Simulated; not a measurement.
# BaPtB3, a composed functional: a self-consistent calculation at fixed positions

Program: an electronic-structure code (development build), plane waves with its own PAW datasets. The cell is a known structure type with other elements put in, at an estimated volume. It was generated, and needn't be a real material.

## Input

Lengths are in Å, energies in eV and positions fractional. Keys for the starting density, mixing and convergence are left out.

```yaml
crystal:
  lattice:
    - [0.0, 4.008041, 0.0]
    - [4.008041, 0.0, 0.0]
    - [2.00402, 2.00402, -4.494115]
  atoms:
    - { symbol: Ba, position: [0.0, 0.0, 0.0] }
    - { symbol: Pt, position: [0.6479, 0.6479, 0.7042] }
    - { symbol: B, position: [0.4004, 0.4004, 0.1992] }
    - { symbol: B, position: [0.7537, 0.2537, 0.4926] }
    - { symbol: B, position: [0.2537, 0.7537, 0.4926] }
kpoints:
  mp_grid: { grid: [3, 3, 2], shift: [0, 0, 0] }
magnetization:
  spin_polarized: false
scf:
  occupations: { method: gaussian, width: 0.1571 }
hamiltonian:
  pseudopotentials: { kind: paw }
  xc: { exchange: pbe, correlation: pbe, exx: { coeff: 0.145 } }
basis:
  ecutwfc: 420
```

## Result

The hybrid ran on the mesh above. Its free energy and density were then corrected to a 5×5×4 mesh, by adding the change that a PBE run showed between the two meshes.

- Free energy: -18939.0781 eV per cell, -3787.8156 eV per atom (its zero depends on the PAW datasets)
- Valence electrons: 37
- k-points at the start of the run: 8
- Spin: not polarised

Electrons near each atom are the smooth valence density's integral over a sphere (radii in Å: Ba 1.40, Pt 1.40, B 1.15). The spheres may overlap, only waves up to 11 Å⁻¹ are summed, and the values aren't ionic charges.

| Atom | Electrons |
|---|---|
| Ba 1 | 7.60 |
| Pt 2 | 17.36 |
| B 3 | 2.43 |
| B 4 | 2.52 |
| B 5 | 2.52 |

Long-wave Fourier components of the smooth valence density, as its integral over the cell times exp(-iG·r), in electrons:

| h k l | d, Å | Re | Im |
|---|---|---|---|
| 0 0 1 | 4.494 | -1.44 | 11.4 |
| 0 1 0 | 3.661 | -4.22 | 9.15 |
| 0 1 1 | 3.661 | -4.21 | -9.15 |
| 1 0 0 | 3.661 | -4.22 | 9.15 |
| 1 0 1 | 3.661 | -4.21 | -9.15 |
| 1 -1 0 | 2.834 | 12.0 | 0.00 |
| 1 1 1 | 2.834 | 12.1 | 0.00 |
| 0 1 2 | 2.400 | 10.1 | -2.12 |
| 0 1 -1 | 2.400 | 10.1 | 2.12 |
| 1 0 2 | 2.400 | 10.1 | -2.12 |
| 1 0 -1 | 2.400 | 10.1 | 2.12 |
| 1 1 0 | 2.397 | 1.44 | -7.34 |
| 1 1 2 | 2.397 | 1.45 | 7.35 |
| 1 -1 1 | 2.397 | 1.44 | 7.35 |

This state isn't known to be the ground state.
